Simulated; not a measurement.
# Te2Ti4Cl4O6, r2SCAN: a self-consistent calculation at fixed positions

Program: an electronic-structure code (development build), plane waves with its own PAW datasets. The cell is a known structure type with other elements put in, at an estimated volume. It was generated, and needn't be a real material.

## Input

Lengths are in Å, energies in eV and positions fractional. Keys for the starting density, mixing and convergence are left out.

```yaml
crystal:
  lattice:
    - [6.24168946, 0.0, 0.0]
    - [0.81265136, 6.30879589, 0.0]
    - [2.83624007, 2.5609258, 6.7665977]
  atoms:
    - { symbol: Te, position: [0.22714, 0.23982, 0.75794] }
    - { symbol: Te, position: [0.77286, 0.76018, 0.24206] }
    - { symbol: Ti, position: [0.71739, 0.55894, 0.73304] }
    - { symbol: Ti, position: [0.28261, 0.44106, 0.26696] }
    - { symbol: Ti, position: [0.27495, 0.82169, 0.53835] }
    - { symbol: Ti, position: [0.72505, 0.17831, 0.46165] }
    - { symbol: Cl, position: [0.14839, 0.07679, 0.24609] }
    - { symbol: Cl, position: [0.85161, 0.92321, 0.75391] }
    - { symbol: Cl, position: [0.69513, 0.30414, 0.08531] }
    - { symbol: Cl, position: [0.30487, 0.69586, 0.91469] }
    - { symbol: O, position: [0.5112, 0.3359, 0.7027] }
    - { symbol: O, position: [0.4888, 0.6641, 0.2973] }
    - { symbol: O, position: [0.3342, 0.1641, 0.5339] }
    - { symbol: O, position: [0.6658, 0.8359, 0.4661] }
    - { symbol: O, position: [0.0931, 0.5028, 0.6465] }
    - { symbol: O, position: [0.9069, 0.4972, 0.3535] }
kpoints:
  mp_grid: { grid: [3, 3, 3], shift: [0.0, 0.0, 0.0] }
magnetization:
  spin_polarized: false
scf:
  occupations: { method: gaussian, width: 0.0814 }
  lower_state_search: "off"
hamiltonian:
  pseudopotentials: { kind: paw }
  xc: r2scan
basis:
  ecutwfc: 500
```

## Result

- Free energy: -31759.4971 eV per cell, -1984.9686 eV per atom (its zero depends on the PAW datasets)
- Energy extrapolated to zero smearing: -31759.4604 eV per cell
- Valence electrons: 144
- k-points at the start of the run: 14
- Spin: not polarised

Electrons near each atom are the smooth valence density's integral over a sphere (radii in Å: Te 1.40, Ti 1.40, Cl 1.28, O 0.95). The spheres may overlap, only waves up to 11 Å⁻¹ are summed, and the values aren't ionic charges.

| Atom | Electrons |
|---|---|
| Te 1 | 15.15 |
| Te 2 | 15.15 |
| Ti 3 | 10.68 |
| Ti 4 | 10.68 |
| Ti 5 | 10.69 |
| Ti 6 | 10.69 |
| Cl 7 | 6.28 |
| Cl 8 | 6.28 |
| Cl 9 | 6.27 |
| Cl 10 | 6.27 |
| O 11 | 5.84 |
| O 12 | 5.84 |
| O 13 | 5.84 |
| O 14 | 5.84 |
| O 15 | 5.83 |
| O 16 | 5.83 |

Long-wave Fourier components of the smooth valence density, as its integral over the cell times exp(-iG·r), in electrons:

| h k l | d, Å | Re | Im |
|---|---|---|---|
| 0 0 1 | 6.767 | -31.8 | 0.00 |
| 0 1 0 | 5.900 | -13.1 | 0.00 |
| 1 0 0 | 5.811 | -7.94 | 0.00 |
| 0 1 1 | 5.519 | 8.17 | 0.00 |
| 1 0 1 | 5.430 | 17.1 | 0.00 |
| 1 1 1 | 4.689 | 9.62 | 0.00 |
| 1 -1 0 | 4.161 | 17.8 | 0.00 |
| 1 1 0 | 4.120 | -12.4 | 0.00 |
| 0 1 -1 | 3.826 | -18.6 | 0.00 |
| 1 0 -1 | 3.807 | -8.26 | 0.00 |
| 1 1 2 | 3.634 | 28.9 | 0.00 |
| 1 -1 -1 | 3.549 | -3.64 | 0.00 |
| 1 -1 1 | 3.540 | 21.4 | 0.00 |
| 0 1 2 | 3.522 | 17.2 | 0.00 |

This state isn't known to be the ground state.
